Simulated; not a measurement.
# F2S2Er2, PBE with spin-orbit coupling: a self-consistent calculation at fixed positions

Program: an electronic-structure code (development build), plane waves with its own PAW datasets. The cell is a known structure type with other elements put in, at an estimated volume. It was generated, and needn't be a real material.

## Input

Lengths are in Å, energies in eV and positions fractional. Keys for the starting density, mixing and convergence are left out.

```yaml
crystal:
  lattice:
    - [3.706765, 0.0, 0.0]
    - [0.0, 3.706765, 0.0]
    - [0.0, 0.0, 6.714081]
  atoms:
    - { symbol: F, position: [0.75, 0.25, 0.0] }
    - { symbol: F, position: [0.25, 0.75, 0.0] }
    - { symbol: S, position: [0.25, 0.25, 0.6448] }
    - { symbol: S, position: [0.75, 0.75, 0.3552] }
    - { symbol: Er, position: [0.25, 0.25, 0.22861], spin: 3, spin_axis: [1.0, 0.0, 0.0] }
    - { symbol: Er, position: [0.75, 0.75, 0.77139], spin: 3, spin_axis: [1.0, 0.0, 0.0] }
kpoints:
  mp_grid: { grid: [5, 5, 3], shift: [0.0, 0.0, 0.5] }
magnetization:
  noncollinear: true
  spin_orbit: true
scf:
  occupations: { method: fermi_dirac }
hamiltonian:
  pseudopotentials: { kind: paw_fr }
  xc: pbe
basis:
  ecutwfc: 420
```

## Result

- Free energy: -27634.8423 eV per cell, -4605.8070 eV per atom (its zero depends on the PAW datasets)
- Energy extrapolated to zero smearing: -27634.7954 eV per cell
- Valence electrons: 70
- k-points at the start of the run: 75 (the crystal's symmetry wasn't imposed)
- Spin: spinor wavefunctions
- Total spin moment of the cell: about (5.1, 0.0, 0.0) μB

Electrons near each atom are the smooth valence density's integral over a sphere (radii in Å: F 0.96, S 1.32, Er 1.40). The spheres may overlap, only waves up to 11 Å⁻¹ are summed, and the values aren't ionic charges. The spin moments are the program's own, under a smooth weight round each atom that overlaps its neighbours', so an atom can show some of a neighbour's spin and they needn't add up to the total.

| Atom | Electrons | Spin moment (x, y, z), μB |
|---|---|---|
| F 1 | 6.75 | 0.05, 0.00, 0.00 |
| F 2 | 6.75 | 0.05, 0.00, 0.00 |
| S 3 | 5.47 | 0.05, 0.00, 0.00 |
| S 4 | 5.47 | 0.05, 0.00, 0.00 |
| Er 5 | 19.88 | 2.41, 0.00, 0.00 |
| Er 6 | 19.88 | 2.40, 0.00, 0.00 |

Long-wave Fourier components of the smooth valence density, as its integral over the cell times exp(-iG·r), in electrons:

| h k l | d, Å | Re | Im |
|---|---|---|---|
| 0 0 1 | 6.714 | 12.2 | 0.00 |
| 0 0 2 | 3.357 | -19.9 | 0.00 |
| 0 1 1 | 3.245 | -25.1 | 0.00 |
| 0 1 -1 | 3.245 | 25.1 | 0.00 |
| 1 0 1 | 3.245 | -25.1 | 0.00 |
| 1 0 -1 | 3.245 | 25.1 | 0.00 |
| 1 1 0 | 2.621 | -20.2 | 0.00 |
| 1 -1 0 | 2.621 | 20.2 | 0.00 |
| 0 1 2 | 2.488 | -10.1 | 0.00 |
| 0 1 -2 | 2.488 | 10.1 | 0.00 |
| 1 0 2 | 2.488 | -10.1 | 0.00 |
| 1 0 -2 | 2.488 | 10.1 | 0.00 |
| 1 1 1 | 2.442 | 8.38 | 0.00 |
| 1 1 -1 | 2.442 | 8.43 | 0.00 |

This state isn't known to be the ground state. An open f shell has many self-consistent states, and a run often ends in a higher one.
